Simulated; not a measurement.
# F6ReK2, PBE: a self-consistent calculation at fixed positions

Program: an electronic-structure code (development build), plane waves with its own PAW datasets. The cell is strained, with displaced atoms. It was generated, and needn't be a real material.

## Input

Lengths are in Å, energies in eV and positions fractional. Keys for the starting density, mixing and convergence are left out.

```yaml
crystal:
  lattice:
    - [2.636436, 5.152486, -0.007584]
    - [-2.854101, 5.278155, 0.006042]
    - [-0.010687, -0.000698, 4.59199]
  atoms:
    - { symbol: F, position: [0.145668, 0.722456, 0.801828] }
    - { symbol: F, position: [0.152657, 0.191159, 0.75557] }
    - { symbol: F, position: [0.702477, 0.133196, 0.777349] }
    - { symbol: F, position: [0.842602, 0.304877, 0.215445] }
    - { symbol: F, position: [0.31665, 0.863151, 0.287511] }
    - { symbol: F, position: [0.811322, 0.858734, 0.237314] }
    - { symbol: Re, position: [0.999752, 0.043992, 0.019532] }
    - { symbol: K, position: [0.359486, 0.301733, 0.33049] }
    - { symbol: K, position: [0.667509, 0.685185, 0.702578] }
kpoints:
  mp_grid: { grid: [4, 4, 4], shift: [0.0, 0.0, 0.5] }
magnetization:
  spin_polarized: false
scf:
  occupations: { method: fermi_dirac }
  lower_state_search: "off"
hamiltonian:
  pseudopotentials: { kind: paw }
  xc: pbe
basis:
  ecutwfc: 420
```

## Result

- Free energy: -18794.7037 eV per cell, -2088.3004 eV per atom (its zero depends on the PAW datasets)
- Energy extrapolated to zero smearing: -18794.5816 eV per cell
- Valence electrons: 75
- k-points at the start of the run: 32
- Spin: not polarised

Electrons near each atom are the smooth valence density's integral over a sphere (radii in Å: F 0.96, Re 1.40, K 1.40). The spheres may overlap, only waves up to 11 Å⁻¹ are summed, and the values aren't ionic charges.

| Atom | Electrons |
|---|---|
| F 1 | 6.77 |
| F 2 | 6.74 |
| F 3 | 6.81 |
| F 4 | 7.09 |
| F 5 | 6.76 |
| F 6 | 6.69 |
| Re 7 | 15.63 |
| K 8 | 7.86 |
| K 9 | 7.85 |

Long-wave Fourier components of the smooth valence density, as the integral over the cell of the density times exp(-iG·r), in electrons:

| h k l | d, Å | Re | Im |
|---|---|---|---|
| 1 1 0 | 5.212 | 10.9 | -3.10 |
| 0 1 0 | 4.945 | 17.9 | -3.77 |
| 1 0 0 | 4.770 | 12.6 | 1.81 |
| 0 0 1 | 4.592 | 9.48 | -0.81 |
| 1 1 -1 | 3.446 | 13.2 | 0.46 |
| 1 1 1 | 3.445 | 12.4 | -2.00 |
| 0 1 1 | 3.372 | 7.63 | -4.53 |
| 0 1 -1 | 3.358 | 11.4 | -0.17 |
| 1 0 -1 | 3.315 | 13.4 | 1.24 |
| 1 0 1 | 3.301 | 13.8 | 4.07 |
| 1 2 0 | 2.995 | 6.84 | -1.18 |
| 2 1 0 | 2.879 | 6.44 | -3.10 |
| 1 -1 0 | 2.743 | 6.69 | 3.20 |
| 2 2 0 | 2.606 | -9.33 | -2.22 |

This state isn't known to be the ground state.
